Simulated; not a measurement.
# HfReN6Ba2, r2SCAN0: a self-consistent calculation at fixed positions

Program: an electronic-structure code (development build), plane waves with its own PAW datasets. The cell is a known structure type with other elements put in, at an estimated volume. It was generated, and needn't be a real material.

## Input

Lengths are in Å, energies in eV and positions fractional. Keys for the starting density, mixing and convergence are left out.

```yaml
crystal:
  lattice:
    - [0.0, 4.136813, 4.136813]
    - [4.136813, 0.0, 4.136813]
    - [4.136813, 4.136813, 0.0]
  atoms:
    - { symbol: Hf, position: [0.5, 0.5, 0.5] }
    - { symbol: Re, position: [0.0, 0.0, 0.0] }
    - { symbol: "N", position: [0.75, 0.25, 0.25] }
    - { symbol: "N", position: [0.25, 0.75, 0.25] }
    - { symbol: "N", position: [0.25, 0.75, 0.75] }
    - { symbol: "N", position: [0.75, 0.25, 0.75] }
    - { symbol: "N", position: [0.25, 0.25, 0.75] }
    - { symbol: "N", position: [0.75, 0.75, 0.25] }
    - { symbol: Ba, position: [0.25, 0.25, 0.25] }
    - { symbol: Ba, position: [0.75, 0.75, 0.75] }
kpoints:
  mp_grid: { grid: [2, 2, 2], shift: [0, 0, 0] }
magnetization:
  spin_polarized: false
scf:
  occupations: { method: fermi_dirac }
hamiltonian:
  pseudopotentials: { kind: paw }
  xc: r2scan0
basis:
  ecutwfc: 500
```

## Result

The hybrid ran on the mesh above. Its free energy and density were then corrected to a 4×4×4 mesh, by adding the change that an r2SCAN run showed between the two meshes.

- Free energy: -40843.6241 eV per cell, -4084.3624 eV per atom (its zero depends on the PAW datasets)
- Valence electrons: 91
- k-points at the start of the run: 3
- Spin: not polarised

Electrons near each atom are the smooth valence density's integral over a sphere (radii in Å: Hf 1.40, Re 1.40, N 1.02, Ba 1.40). The spheres may overlap, only waves up to 11 Å⁻¹ are summed, and the values aren't ionic charges.

| Atom | Electrons |
|---|---|
| Hf 1 | 24.80 |
| Re 2 | 13.81 |
| N 3 | 4.83 |
| N 4 | 4.83 |
| N 5 | 4.83 |
| N 6 | 4.83 |
| N 7 | 4.83 |
| N 8 | 4.83 |
| Ba 9 | 7.42 |
| Ba 10 | 7.42 |

Long-wave Fourier components of the smooth valence density, as its integral over the cell times exp(-iG·r), in electrons:

| h k l | d, Å | Re | Im |
|---|---|---|---|
| 0 0 1 | 4.777 | -10.4 | 0.00 |
| 0 1 0 | 4.777 | -10.4 | 0.00 |
| 1 0 0 | 4.777 | -10.4 | 0.00 |
| 1 1 1 | 4.777 | -10.4 | 0.00 |
| 0 1 1 | 4.137 | 28.4 | 0.00 |
| 1 0 1 | 4.137 | 28.4 | 0.00 |
| 1 1 0 | 4.137 | 28.4 | 0.00 |
| 0 1 -1 | 2.925 | 24.6 | 0.00 |
| 1 0 -1 | 2.925 | 24.6 | 0.00 |
| 1 1 2 | 2.925 | 24.6 | 0.00 |
| 1 -1 0 | 2.925 | 24.6 | 0.00 |
| 1 2 1 | 2.925 | 24.6 | 0.00 |
| 2 1 1 | 2.925 | 24.6 | 0.00 |
| 0 1 2 | 2.495 | -8.85 | 0.00 |

This state isn't known to be the ground state.
